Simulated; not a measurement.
# Fe4Na4O8, PBE +U: a self-consistent calculation at fixed positions

Program: an electronic-structure code (development build), plane waves with its own PAW datasets. The cell matches entry 1009034 of the Crystallography Open Database, at 1.035 times its volume per atom.

## Input

Lengths are in Å, energies in eV and positions fractional. Keys for the starting density, mixing and convergence are left out.

```yaml
crystal:
  lattice:
    - [5.73704231, 0.0, 0.0]
    - [0.0, 7.21783039, 0.0]
    - [0.0, 0.0, 5.43865947]
  atoms:
    - { symbol: Fe, position: [0.075, 0.128, 0.0], spin: 4.0 }
    - { symbol: Fe, position: [0.925, 0.872, 0.5], spin: -4.0 }
    - { symbol: Fe, position: [0.425, 0.628, 0.5], spin: 4.0 }
    - { symbol: Fe, position: [0.575, 0.372, 0.0], spin: -4.0 }
    - { symbol: Na, position: [0.4, 0.135, 0.5], spin: 0.0 }
    - { symbol: Na, position: [0.6, 0.865, 0.0], spin: 0.0 }
    - { symbol: Na, position: [0.1, 0.635, 0.0], spin: 0.0 }
    - { symbol: Na, position: [0.9, 0.365, 0.5], spin: 0.0 }
    - { symbol: O, position: [0.05, 0.1, 0.33], spin: 0.0 }
    - { symbol: O, position: [0.95, 0.9, 0.83], spin: 0.0 }
    - { symbol: O, position: [0.45, 0.6, 0.83], spin: 0.0 }
    - { symbol: O, position: [0.55, 0.4, 0.33], spin: 0.0 }
    - { symbol: O, position: [0.38, 0.125, 0.9], spin: 0.0 }
    - { symbol: O, position: [0.62, 0.875, 0.4], spin: 0.0 }
    - { symbol: O, position: [0.12, 0.625, 0.4], spin: 0.0 }
    - { symbol: O, position: [0.88, 0.375, 0.9], spin: 0.0 }
kpoints:
  mp_grid: { grid: [3, 3, 4], shift: [0.0, 0.0, 0.0] }
magnetization:
  spin_polarized: true
scf:
  occupations: { method: fermi_dirac }
hamiltonian:
  pseudopotentials: { kind: paw }
  xc: pbe
  hubbard:
    projectors: all-electron-ortho-atomic
    sites: [{ species: Fe, l: d, u_eff: 6.96 }]
basis:
  ecutwfc: 420
```

## Result

- Free energy: -28397.7182 eV per cell, -1774.8574 eV per atom (its zero depends on the PAW datasets)
- Energy extrapolated to zero smearing: -28397.7182 eV per cell
- Valence electrons: 148
- k-points at the start of the run: 14
- Spin: collinear
- Total spin moment of the cell: about 0.0 μB

Electrons near each atom are the smooth valence density's integral over a sphere (radii in Å: Fe 1.40, Na 1.40, O 0.95). The spheres may overlap, only waves up to 11 Å⁻¹ are summed, and the values aren't ionic charges. The spin moments are the program's own, from other spheres that don't overlap.

| Atom | Electrons | Spin moment, μB |
|---|---|---|
| Fe 1 | 15.85 | 3.68 |
| Fe 2 | 15.85 | -3.68 |
| Fe 3 | 15.85 | 3.68 |
| Fe 4 | 15.85 | -3.68 |
| Na 5 | 8.53 | 0.00 |
| Na 6 | 8.53 | 0.00 |
| Na 7 | 8.53 | 0.00 |
| Na 8 | 8.53 | 0.00 |
| O 9 | 5.72 | 0.06 |
| O 10 | 5.72 | -0.06 |
| O 11 | 5.72 | 0.06 |
| O 12 | 5.72 | -0.06 |
| O 13 | 5.67 | 0.09 |
| O 14 | 5.67 | -0.09 |
| O 15 | 5.67 | 0.09 |
| O 16 | 5.67 | -0.09 |

Long-wave Fourier components of the smooth valence density, as its integral over the cell times exp(-iG·r), in electrons:

| h k l | d, Å | Re | Im |
|---|---|---|---|
| 1 1 0 | 4.491 | 21.7 | 0.00 |
| 1 -1 0 | 4.491 | 21.7 | 0.00 |
| 0 1 1 | 4.344 | -2.20 | -21.1 |
| 0 1 -1 | 4.344 | 2.20 | -21.1 |
| 0 2 0 | 3.609 | 0.92 | 0.00 |
| 1 1 1 | 3.463 | 1.29 | -9.42 |
| 1 1 -1 | 3.463 | -1.29 | -9.42 |
| 1 -1 1 | 3.463 | 1.29 | -9.42 |
| 1 -1 -1 | 3.463 | -1.29 | -9.42 |
| 1 2 0 | 3.055 | -54.3 | 0.00 |
| 1 -2 0 | 3.055 | 54.3 | 0.00 |
| 2 0 0 | 2.869 | 49.0 | 0.00 |
| 0 0 2 | 2.719 | 63.6 | 30.6 |
| 2 1 0 | 2.666 | 0.10 | 0.00 |

This state isn't known to be the ground state.
